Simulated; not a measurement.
# Hg2S4Sb, a composed functional: a self-consistent calculation at fixed positions

Program: an electronic-structure code (development build), plane waves with its own PAW datasets. The cell is a known structure type with other elements put in, at an estimated volume. It was generated, and needn't be a real material.

## Input

Lengths are in Å, energies in eV and positions fractional. Keys for the starting density, mixing and convergence are left out.

```yaml
crystal:
  lattice:
    - [0.0, 5.60672, 0.0]
    - [5.60672, 0.0, 0.0]
    - [2.80336, 2.80336, -5.608176]
  atoms:
    - { symbol: Hg, position: [0.5, 0.5, 0.0] }
    - { symbol: Hg, position: [0.25, 0.75, 0.5] }
    - { symbol: S, position: [0.876, 0.3123, 0.7792] }
    - { symbol: S, position: [0.6877, 0.6552, 0.2208] }
    - { symbol: S, position: [0.3448, 0.9085, 0.7792] }
    - { symbol: S, position: [0.0915, 0.124, 0.2208] }
    - { symbol: Sb, position: [0.75, 0.25, 0.5] }
kpoints:
  mp_grid: { grid: [4, 4, 3], shift: [0.0, 0.0, 0.0] }
magnetization:
  spin_polarized: false
scf:
  occupations: { method: fermi_dirac, width: 0.106 }
  lower_state_search: "off"
hamiltonian:
  pseudopotentials: { kind: paw }
  xc: { exchange: { rpw86: 0.2, pbe: 0.8 }, correlation: pbe }
basis:
  ecutwfc: 420
```

## Result

- Free energy: -37773.5687 eV per cell, -5396.2241 eV per atom (its zero depends on the PAW datasets)
- Energy extrapolated to zero smearing: -37773.5084 eV per cell
- Valence electrons: 79
- k-points at the start of the run: 26
- Spin: not polarised

Electrons near each atom are the smooth valence density's integral over a sphere (radii in Å: Hg 1.40, S 1.32, Sb 1.40). The spheres may overlap, only waves up to 11 Å⁻¹ are summed, and the values aren't ionic charges.

| Atom | Electrons |
|---|---|
| Hg 1 | 18.59 |
| Hg 2 | 18.51 |
| S 3 | 5.27 |
| S 4 | 5.27 |
| S 5 | 5.27 |
| S 6 | 5.27 |
| Sb 7 | 13.17 |

Long-wave Fourier components of the smooth valence density, as its integral over the cell times exp(-iG·r), in electrons:

| h k l | d, Å | Re | Im |
|---|---|---|---|
| 0 0 1 | 5.608 | -8.90 | 0.00 |
| 0 1 0 | 5.015 | -13.8 | 3.57 |
| 1 0 0 | 5.015 | -13.8 | -3.57 |
| 0 1 1 | 5.015 | -13.8 | -3.57 |
| 1 0 1 | 5.015 | -13.8 | 3.57 |
| 1 1 1 | 3.965 | -10.1 | 0.00 |
| 1 -1 0 | 3.965 | -10.1 | 0.00 |
| 1 1 0 | 3.237 | 35.9 | -11.1 |
| 1 -1 1 | 3.237 | 35.9 | -11.1 |
| 1 -1 -1 | 3.237 | 35.9 | 11.1 |
| 1 1 2 | 3.237 | 35.9 | 11.1 |
| 0 1 -1 | 3.111 | -13.9 | -4.82 |
| 1 0 -1 | 3.111 | -13.9 | 4.82 |
| 0 1 2 | 3.111 | -13.9 | 4.82 |

This state isn't known to be the ground state.
